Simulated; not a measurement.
# Pt4P6, PBE: a self-consistent calculation at fixed positions

Program: an electronic-structure code (development build), plane waves with its own PAW datasets. The cell is a known structure type with other elements put in, at an estimated volume. It was generated, and needn't be a real material.

## Input

Lengths are in Å, energies in eV and positions fractional. Keys for the starting density, mixing and convergence are left out.

```yaml
crystal:
  lattice:
    - [-3.997651, 0.0, 3.736006]
    - [3.997651, 0.0, 3.736006]
    - [0.0, 6.06593, 3.736006]
  atoms:
    - { symbol: Pt, position: [0.718, 0.282, 0.0] }
    - { symbol: Pt, position: [0.282, 0.718, 0.0] }
    - { symbol: Pt, position: [0.75, 0.25, 0.5] }
    - { symbol: Pt, position: [0.25, 0.75, 0.5] }
    - { symbol: P, position: [0.1333, 0.1333, 0.147] }
    - { symbol: P, position: [0.2803, 0.2803, 0.853] }
    - { symbol: P, position: [0.8667, 0.8667, 0.853] }
    - { symbol: P, position: [0.7197, 0.7197, 0.147] }
    - { symbol: P, position: [0.8519, 0.8519, 0.2962] }
    - { symbol: P, position: [0.1481, 0.1481, 0.7038] }
kpoints:
  mp_grid: { grid: [4, 4, 3], shift: [0.0, 0.0, 0.5] }
magnetization:
  spin_polarized: false
scf:
  occupations: { method: methfessel_paxton, width: 0.2623 }
  lower_state_search: "off"
hamiltonian:
  pseudopotentials: { kind: paw }
  xc: pbe
basis:
  ecutwfc: 420
```

## Result

- Free energy: -54607.7272 eV per cell, -5460.7727 eV per atom (its zero depends on the PAW datasets)
- Energy extrapolated to zero smearing: -54607.7245 eV per cell
- Valence electrons: 102
- k-points at the start of the run: 17
- Spin: not polarised

Electrons near each atom are the smooth valence density's integral over a sphere (radii in Å: Pt 1.40, P 1.39). The spheres may overlap, only waves up to 11 Å⁻¹ are summed, and the values aren't ionic charges.

| Atom | Electrons |
|---|---|
| Pt 1 | 16.71 |
| Pt 2 | 16.71 |
| Pt 3 | 16.59 |
| Pt 4 | 16.59 |
| P 5 | 5.78 |
| P 6 | 5.78 |
| P 7 | 5.78 |
| P 8 | 5.78 |
| P 9 | 5.73 |
| P 10 | 5.73 |

Long-wave Fourier components of the smooth valence density, as its integral over the cell times exp(-iG·r), in electrons:

| h k l | d, Å | Re | Im |
|---|---|---|---|
| 0 0 1 | 6.066 | 7.01 | 0.00 |
| 0 1 0 | 4.978 | 1.43 | 0.00 |
| 0 1 1 | 4.978 | 1.43 | 0.00 |
| 1 0 0 | 4.978 | 1.43 | 0.00 |
| 1 0 1 | 4.978 | 1.43 | 0.00 |
| 1 -1 0 | 3.998 | -34.6 | 0.00 |
| 1 1 1 | 3.736 | -3.45 | 0.00 |
| 1 -1 1 | 3.338 | 5.91 | 0.00 |
| 1 -1 -1 | 3.338 | 5.91 | 0.00 |
| 0 1 2 | 3.249 | -7.91 | 0.00 |
| 0 1 -1 | 3.249 | -7.91 | 0.00 |
| 1 0 2 | 3.249 | -7.91 | 0.00 |
| 1 0 -1 | 3.249 | -7.91 | 0.00 |
| 1 1 0 | 3.181 | 40.4 | 0.00 |

This state isn't known to be the ground state.
